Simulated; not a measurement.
# Br12Al4Be, LDA: a self-consistent calculation at fixed positions

Program: an electronic-structure code (development build), plane waves with its own PAW datasets. The cell is a crystal's, with a point defect. It was generated, and needn't be a real material.

## Input

Lengths are in Å, energies in eV and positions fractional. Keys for the starting density, mixing and convergence are left out.

```yaml
crystal:
  lattice:
    - [9.169958, 5.152955, 0.029303]
    - [3.171925, -5.352796, 0.081597]
    - [1.954234, 0.028941, -5.964757]
  atoms:
    - { symbol: Br, position: [0.205541, 0.855487, 0.247739] }
    - { symbol: Br, position: [0.708756, 0.353609, 0.236103] }
    - { symbol: Br, position: [0.460949, 0.132399, 0.796266] }
    - { symbol: Br, position: [0.959718, 0.62528, 0.756509] }
    - { symbol: Br, position: [0.283304, 0.665854, 0.764831] }
    - { symbol: Br, position: [0.774665, 0.16266, 0.819203] }
    - { symbol: Br, position: [0.053444, 0.38243, 0.235003] }
    - { symbol: Br, position: [0.565955, 0.906865, 0.20562] }
    - { symbol: Br, position: [0.117581, 0.071627, 0.782701] }
    - { symbol: Br, position: [0.573662, 0.594715, 0.819637] }
    - { symbol: Br, position: [0.404894, 0.393743, 0.218865] }
    - { symbol: Br, position: [0.900714, 0.875815, 0.234506] }
    - { symbol: Al, position: [0.053801, 0.736916, 0.994252] }
    - { symbol: Al, position: [0.593211, 0.261443, 0.988368] }
    - { symbol: Al, position: [0.418437, 0.756139, 0.020884] }
    - { symbol: Al, position: [0.901763, 0.237685, 0.048238] }
    - { symbol: Be, position: [0.303164, 0.104355, 0.533023] }
kpoints:
  mp_grid: { grid: [2, 3, 3], shift: [0.5, 0.5, 0.0] }
magnetization:
  spin_polarized: false
scf:
  occupations: { method: fermi_dirac, width: 0.0246 }
  lower_state_search: "off"
hamiltonian:
  pseudopotentials: { kind: paw }
  xc: lda
basis:
  ecutwfc: 420
```

## Result

- Free energy: -34474.0836 eV per cell, -2027.8873 eV per atom (its zero depends on the PAW datasets)
- Energy extrapolated to zero smearing: -34474.0826 eV per cell
- Valence electrons: 98
- k-points at the start of the run: 9
- Spin: not polarised

Electrons near each atom are the smooth valence density's integral over a sphere (radii in Å: Br 1.40, Al 1.40, Be 1.31). The spheres may overlap, only waves up to 11 Å⁻¹ are summed, and the values aren't ionic charges.

| Atom | Electrons |
|---|---|
| Br 1 | 6.15 |
| Br 2 | 6.32 |
| Br 3 | 6.25 |
| Br 4 | 6.21 |
| Br 5 | 6.18 |
| Br 6 | 6.44 |
| Br 7 | 6.14 |
| Br 8 | 6.23 |
| Br 9 | 6.30 |
| Br 10 | 6.46 |
| Br 11 | 6.31 |
| Br 12 | 6.32 |
| Al 13 | 2.89 |
| Al 14 | 3.41 |
| Al 15 | 2.72 |
| Al 16 | 2.60 |
| Be 17 | 1.58 |

Long-wave Fourier components of the smooth valence density, as its integral over the cell times exp(-iG·r), in electrons:

| h k l | d, Å | Re | Im |
|---|---|---|---|
| 1 0 0 | 10.124 | -1.57 | -1.63 |
| 0 1 0 | 6.158 | 1.52 | -0.41 |
| 0 0 1 | 5.981 | 18.6 | -1.34 |
| 1 0 1 | 5.895 | -0.65 | 2.69 |
| 1 -1 0 | 5.300 | -7.03 | -4.87 |
| 1 1 0 | 5.224 | 9.70 | 2.51 |
| 2 0 0 | 5.062 | 7.40 | -2.14 |
| 0 1 1 | 4.630 | -1.07 | -0.88 |
| 1 0 -1 | 4.630 | -5.12 | 4.60 |
| 1 1 1 | 4.565 | 7.14 | 2.59 |
| 2 0 1 | 4.513 | 3.51 | -1.04 |
| 0 1 -1 | 4.016 | 1.07 | -1.14 |
| 1 -1 1 | 4.007 | 0.91 | 0.65 |
| 2 -1 0 | 3.942 | -2.31 | -3.19 |

This state isn't known to be the ground state.
